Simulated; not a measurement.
# In4Mg2, PBE: a self-consistent calculation at fixed positions

Program: an electronic-structure code (development build), plane waves with its own PAW datasets. The system is an isolated atom, molecule or cluster in a periodic box.

## Input

Lengths are in Å, energies in eV and positions fractional. Keys for the starting density, mixing and convergence are left out.

```yaml
crystal:
  lattice:
    - [11.739416, 0.0, 0.0]
    - [0.0, 12.02928, 0.0]
    - [0.0, 0.0, 11.625094]
  atoms:
    - { symbol: In, position: [0.484247665, 0.480094016, 0.535816749] }
    - { symbol: In, position: [0.310800573, 0.317830017, 0.522305886] }
    - { symbol: Mg, position: [0.469482317, 0.392240526, 0.313857031] }
    - { symbol: In, position: [0.456380391, 0.69668863, 0.598103143] }
    - { symbol: In, position: [0.689199427, 0.376268598, 0.474615031] }
    - { symbol: Mg, position: [0.534026436, 0.30331137, 0.686142969] }
kpoints:
  mp_grid: { grid: [1, 1, 1], shift: [0.0, 0.0, 0.0] }
magnetization:
  spin_polarized: false
scf:
  occupations: { method: fermi_dirac }
  lower_state_search: "off"
hamiltonian:
  pseudopotentials: { kind: paw }
  xc: pbe
basis:
  ecutwfc: 420
```

## Result

- Free energy: -26232.2037 eV per cell, -4372.0339 eV per atom (its zero depends on the PAW datasets)
- Energy extrapolated to zero smearing: -26232.0300 eV per cell
- Valence electrons: 72
- k-points at the start of the run: 1
- Spin: not polarised

Electrons near each atom are the smooth valence density's integral over a sphere (radii in Å: In 1.40, Mg 1.40). The spheres may overlap, only waves up to 11 Å⁻¹ are summed, and the values aren't ionic charges.

| Atom | Electrons |
|---|---|
| In 1 | 11.63 |
| In 2 | 11.35 |
| Mg 3 | 8.76 |
| In 4 | 11.31 |
| In 5 | 11.36 |
| Mg 6 | 8.75 |

Long-wave Fourier components of the smooth valence density, as its integral over the cell times exp(-iG·r), in electrons:

| h k l | d, Å | Re | Im |
|---|---|---|---|
| 0 1 0 | 12.029 | -41.2 | -25.1 |
| 1 0 0 | 11.739 | -52.4 | -4.37 |
| 0 0 1 | 11.625 | -54.4 | 9.70 |
| 1 1 0 | 8.402 | 32.1 | 11.8 |
| 1 -1 0 | 8.402 | 29.5 | -12.5 |
| 0 1 1 | 8.359 | 28.9 | 16.7 |
| 0 1 -1 | 8.359 | 35.4 | 17.4 |
| 1 0 1 | 8.260 | 38.8 | -5.42 |
| 1 0 -1 | 8.260 | 34.8 | 12.9 |
| 1 1 1 | 6.809 | -20.7 | -1.75 |
| 1 1 -1 | 6.809 | -25.1 | -6.69 |
| 1 -1 1 | 6.809 | -26.2 | 5.01 |
| 1 -1 -1 | 6.809 | -18.5 | 7.16 |
| 0 2 0 | 6.015 | -9.85 | 29.5 |

This state isn't known to be the ground state.
